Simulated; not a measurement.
# P2Pd2Sr, HSE06: a self-consistent calculation at fixed positions

Program: an electronic-structure code (development build), plane waves with its own PAW datasets. The cell is strained, with displaced atoms. It was generated, and needn't be a real material.

## Input

Lengths are in Å, energies in eV and positions fractional. Keys for the starting density, mixing and convergence are left out.

```yaml
crystal:
  lattice:
    - [-0.021178, 4.291427, 0.048425]
    - [4.331001, -0.021178, 0.013864]
    - [2.139026, 2.079637, -4.87662]
  atoms:
    - { symbol: P, position: [0.398144, 0.387902, 0.225463] }
    - { symbol: P, position: [0.605646, 0.611561, 0.775845] }
    - { symbol: Pd, position: [0.741893, 0.253201, 0.490037] }
    - { symbol: Pd, position: [0.258111, 0.747989, 0.503539] }
    - { symbol: Sr, position: [0.000703, 0.989337, 0.001006] }
kpoints:
  mp_grid: { grid: [3, 3, 2], shift: [0, 0, 0] }
magnetization:
  spin_polarized: false
scf:
  occupations: { method: fermi_dirac }
hamiltonian:
  pseudopotentials: { kind: paw }
  xc: hse06
basis:
  ecutwfc: 420
```

## Result

The hybrid ran on the mesh above. Its free energy and density were then corrected to a 5×5×4 mesh, by adding the change that a PBE run showed between the two meshes.

- Free energy: -19014.1760 eV per cell, -3802.8352 eV per atom (its zero depends on the PAW datasets)
- Valence electrons: 56
- k-points at the start of the run: 10
- Spin: not polarised

Electrons near each atom are the smooth valence density's integral over a sphere (radii in Å: P 1.39, Pd 1.40, Sr 1.40). The spheres may overlap, only waves up to 11 Å⁻¹ are summed, and the values aren't ionic charges.

| Atom | Electrons |
|---|---|
| P 1 | 4.76 |
| P 2 | 4.72 |
| Pd 3 | 17.43 |
| Pd 4 | 17.42 |
| Sr 5 | 8.08 |

Long-wave Fourier components of the smooth valence density, as the integral over the cell of the density times exp(-iG·r), in electrons:

| h k l | d, Å | Re | Im |
|---|---|---|---|
| 0 0 1 | 4.907 | -22.1 | -0.66 |
| 0 1 0 | 3.972 | 1.39 | 0.41 |
| 1 0 0 | 3.964 | 0.28 | 0.03 |
| 0 1 1 | 3.953 | 1.15 | 0.37 |
| 1 0 1 | 3.899 | 4.68 | 0.05 |
| 1 -1 0 | 3.063 | -15.4 | -0.48 |
| 1 1 1 | 3.033 | -15.3 | -0.18 |
| 1 0 -1 | 2.630 | 5.17 | 0.00 |
| 0 1 -1 | 2.619 | 6.27 | 0.26 |
| 1 -1 -1 | 2.612 | 25.0 | -0.59 |
| 1 1 0 | 2.604 | 25.0 | 0.15 |
| 0 1 2 | 2.602 | 6.42 | 0.25 |
| 1 -1 1 | 2.585 | 24.4 | 0.20 |
| 1 0 2 | 2.573 | 2.21 | -0.20 |

This state isn't known to be the ground state.
